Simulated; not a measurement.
# Sr2Ge2O6, a composed functional: a self-consistent calculation at fixed positions

Program: an electronic-structure code (development build), plane waves with its own PAW datasets. The cell is a known structure type with other elements put in, at an estimated volume, with no exact symmetry. It was generated, and needn't be a real material.

## Input

Lengths are in Å, energies in eV and positions fractional. Keys for the starting density, mixing and convergence are left out.

```yaml
crystal:
  lattice:
    - [3.8064553, 0.05554821, -3.69507374]
    - [0.06831592, 3.85719998, 0.01276771]
    - [3.93001626, 0.08108363, 3.8186347]
  atoms:
    - { symbol: Sr, position: [0.999817, 0.017328, 0.98706] }
    - { symbol: Sr, position: [0.490216, 0.991276, 0.502745] }
    - { symbol: Ge, position: [0.983361, 0.51676, 0.529699] }
    - { symbol: Ge, position: [0.500927, 0.480842, 0.989873] }
    - { symbol: O, position: [0.248466, 0.511722, 0.764183] }
    - { symbol: O, position: [0.734328, 0.466046, 0.246403] }
    - { symbol: O, position: [0.992294, 0.030868, 0.521191] }
    - { symbol: O, position: [0.483659, 0.033582, 0.964235] }
    - { symbol: O, position: [0.248685, 0.509996, 0.246222] }
    - { symbol: O, position: [0.747696, 0.486428, 0.762056] }
kpoints:
  mp_grid: { grid: [4, 5, 4], shift: [0.5, 0.0, 0.5] }
magnetization:
  spin_polarized: false
scf:
  occupations: { method: fermi_dirac }
  lower_state_search: "off"
hamiltonian:
  pseudopotentials: { kind: paw }
  xc: { exchange: { rpbe: 0.1, pbe: 0.9 }, correlation: vwn5 }
basis:
  ecutwfc: 420
```

## Result

- Free energy: -19297.4984 eV per cell, -1929.7498 eV per atom (its zero depends on the PAW datasets)
- Energy extrapolated to zero smearing: -19297.4968 eV per cell
- Valence electrons: 84
- k-points at the start of the run: 40
- Spin: not polarised

Electrons near each atom are the smooth valence density's integral over a sphere (radii in Å: Sr 1.40, Ge 1.40, O 0.95). The spheres may overlap, only waves up to 11 Å⁻¹ are summed, and the values aren't ionic charges.

| Atom | Electrons |
|---|---|
| Sr 1 | 8.16 |
| Sr 2 | 8.13 |
| Ge 3 | 14.11 |
| Ge 4 | 14.82 |
| O 5 | 5.86 |
| O 6 | 5.77 |
| O 7 | 5.81 |
| O 8 | 5.88 |
| O 9 | 5.77 |
| O 10 | 5.95 |

Long-wave Fourier components of the smooth valence density, as its integral over the cell times exp(-iG·r), in electrons:

| h k l | d, Å | Re | Im |
|---|---|---|---|
| 0 0 1 | 5.476 | 1.30 | 5.62 |
| 1 0 0 | 5.302 | -0.58 | 0.47 |
| 1 0 1 | 3.865 | -19.3 | 0.17 |
| 0 1 0 | 3.855 | -19.5 | -3.42 |
| 1 0 -1 | 3.755 | -18.9 | -3.11 |
| 0 1 1 | 3.197 | -1.62 | -3.37 |
| 1 1 0 | 3.148 | 2.40 | 0.10 |
| 0 1 -1 | 3.110 | -0.84 | -2.76 |
| 1 -1 0 | 3.089 | -1.42 | -3.02 |
| 1 1 1 | 2.779 | 18.0 | 0.11 |
| 0 0 2 | 2.738 | 16.5 | 0.14 |
| 1 -1 -1 | 2.698 | 16.8 | -0.05 |
| 1 -1 1 | 2.683 | 17.9 | -2.09 |
| 1 1 -1 | 2.682 | 17.2 | 4.24 |

This state isn't known to be the ground state.
